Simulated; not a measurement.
# KNi2In9, r2SCAN: a self-consistent calculation at fixed positions

Program: an electronic-structure code (development build), plane waves with its own PAW datasets. The cell is a slab in vacuum. It was generated, and needn't be a real material.

## Input

Lengths are in Å, energies in eV and positions fractional. Keys for the starting density, mixing and convergence are left out.

```yaml
crystal:
  lattice:
    - [8.761779, 0.0, 0.0]
    - [4.268724, -7.645569, 0.0]
    - [0.0, 0.0, 15.621599]
  atoms:
    - { symbol: K, position: [0.993602, 0.025128, 0.203417] }
    - { symbol: Ni, position: [0.336902, 0.334413, 0.214261] }
    - { symbol: Ni, position: [0.661319, 0.677613, 0.204001] }
    - { symbol: In, position: [0.209892, 0.210617, 0.060524] }
    - { symbol: In, position: [0.420705, 0.794283, 0.067239] }
    - { symbol: In, position: [0.203851, 0.582298, 0.066291] }
    - { symbol: In, position: [0.780933, 0.803294, 0.066133] }
    - { symbol: In, position: [0.576372, 0.215818, 0.064087] }
    - { symbol: In, position: [0.784659, 0.423566, 0.065961] }
    - { symbol: In, position: [0.498534, 0.016481, 0.204744] }
    - { symbol: In, position: [0.482666, 0.526719, 0.20648] }
    - { symbol: In, position: [0.997076, 0.499123, 0.201623] }
kpoints:
  mp_grid: { grid: [3, 3, 1], shift: [0.5, 0.0, 0.0] }
magnetization:
  spin_polarized: false
scf:
  occupations: { method: fermi_dirac }
  lower_state_search: "off"
hamiltonian:
  pseudopotentials: { kind: paw }
  xc: r2scan
basis:
  ecutwfc: 500
```

## Result

- Free energy: -63735.6333 eV per cell, -5311.3028 eV per atom (its zero depends on the PAW datasets)
- Energy extrapolated to zero smearing: -63735.5029 eV per cell
- Valence electrons: 162
- k-points at the start of the run: 5
- Spin: not polarised

Electrons near each atom are the smooth valence density's integral over a sphere (radii in Å: K 1.40, Ni 1.38, In 1.40). The spheres may overlap, only waves up to 11 Å⁻¹ are summed, and the values aren't ionic charges.

| Atom | Electrons |
|---|---|
| K 1 | 7.79 |
| Ni 2 | 17.49 |
| Ni 3 | 17.53 |
| In 4 | 11.35 |
| In 5 | 11.36 |
| In 6 | 11.35 |
| In 7 | 11.36 |
| In 8 | 11.35 |
| In 9 | 11.35 |
| In 10 | 11.51 |
| In 11 | 11.49 |
| In 12 | 11.47 |

Long-wave Fourier components of the smooth valence density, as its integral over the cell times exp(-iG·r), in electrons:

| h k l | d, Å | Re | Im |
|---|---|---|---|
| 0 0 1 | 15.622 | 92.1 | -109 |
| 0 0 2 | 7.811 | -17.8 | -92.1 |
| 1 0 0 | 7.650 | -31.6 | -0.79 |
| 0 1 0 | 7.646 | -28.4 | -0.03 |
| 1 1 0 | 7.554 | -30.4 | 0.05 |
| 1 0 1 | 6.870 | -14.5 | 25.6 |
| 1 0 -1 | 6.870 | -12.9 | -24.2 |
| 0 1 1 | 6.867 | -11.9 | 23.2 |
| 0 1 -1 | 6.867 | -12.7 | -22.1 |
| 1 1 1 | 6.801 | -13.7 | 22.7 |
| 1 1 -1 | 6.801 | -14.0 | -24.2 |
| 1 0 2 | 5.465 | 14.3 | 17.6 |
| 1 0 -2 | 5.465 | 11.1 | -14.8 |
| 0 1 2 | 5.464 | 14.1 | 15.0 |

This state isn't known to be the ground state.
